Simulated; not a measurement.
# Co2O2Cl2, r2SCAN0: a self-consistent calculation at fixed positions

Program: an electronic-structure code (development build), plane waves with its own PAW datasets. The cell is a known structure type with other elements put in, at an estimated volume. It was generated, and needn't be a real material.

## Input

Lengths are in Å, energies in eV and positions fractional. Keys for the starting density, mixing and convergence are left out.

```yaml
crystal:
  lattice:
    - [3.53849468, 0.0, 0.0]
    - [0.0, 3.52871941, 0.0]
    - [0.0, 0.0, 7.49730795]
  atoms:
    - { symbol: Co, position: [0.0, 0.5, 0.07], spin: 3.0 }
    - { symbol: Co, position: [0.5, 0.0, 0.93], spin: 3.0 }
    - { symbol: O, position: [0.0, 0.0, 0.94], spin: 0.0 }
    - { symbol: O, position: [0.5, 0.5, 0.06], spin: 0.0 }
    - { symbol: Cl, position: [0.0, 0.0, 0.3], spin: 0.0 }
    - { symbol: Cl, position: [0.5, 0.5, 0.7], spin: 0.0 }
kpoints:
  mp_grid: { grid: [5, 5, 3], shift: [0, 0, 0] }
magnetization:
  spin_polarized: true
scf:
  occupations: { method: fermi_dirac }
hamiltonian:
  pseudopotentials: { kind: paw }
  xc: r2scan0
basis:
  ecutwfc: 500
```

## Result

- Free energy: -13561.0564 eV per cell, -2260.1761 eV per atom (its zero depends on the PAW datasets)
- Energy extrapolated to zero smearing: -13561.0533 eV per cell
- Valence electrons: 60
- k-points at the start of the run: 18
- Spin: collinear
- Total spin moment of the cell: about 8.0 μB

Electrons near each atom are the smooth valence density's integral over a sphere (radii in Å: Co 1.39, O 0.95, Cl 1.28). The spheres may overlap, only waves up to 11 Å⁻¹ are summed, and the values aren't ionic charges. The spin moments are the program's own, from other spheres that don't overlap.

| Atom | Electrons | Spin moment, μB |
|---|---|---|
| Co 1 | 17.44 | 2.95 |
| Co 2 | 17.44 | 2.95 |
| O 3 | 5.94 | 0.48 |
| O 4 | 5.94 | 0.48 |
| Cl 5 | 6.21 | 0.29 |
| Cl 6 | 6.21 | 0.29 |

Long-wave Fourier components of the smooth valence density, as its integral over the cell times exp(-iG·r), in electrons:

| h k l | d, Å | Re | Im |
|---|---|---|---|
| 0 0 1 | 7.497 | 35.4 | 0.00 |
| 0 0 2 | 3.749 | 17.1 | 0.00 |
| 1 0 1 | 3.200 | 0.00 | -14.6 |
| 1 0 -1 | 3.200 | 0.00 | 14.6 |
| 0 1 1 | 3.193 | 0.00 | 6.89 |
| 0 1 -1 | 3.193 | 0.00 | -6.89 |
| 1 0 2 | 2.573 | 0.00 | -8.94 |
| 1 0 -2 | 2.573 | 0.00 | 8.94 |
| 0 1 2 | 2.569 | 0.00 | 26.0 |
| 0 1 -2 | 2.569 | 0.00 | -26.0 |
| 0 0 3 | 2.499 | 12.9 | 0.00 |
| 1 1 0 | 2.499 | -9.29 | 0.00 |
| 1 -1 0 | 2.499 | -9.29 | 0.00 |
| 1 1 1 | 2.370 | -13.8 | 0.00 |

This state isn't known to be the ground state. A hybrid can settle in a wrong state on a partly filled d or f shell, so these values are doubtful.
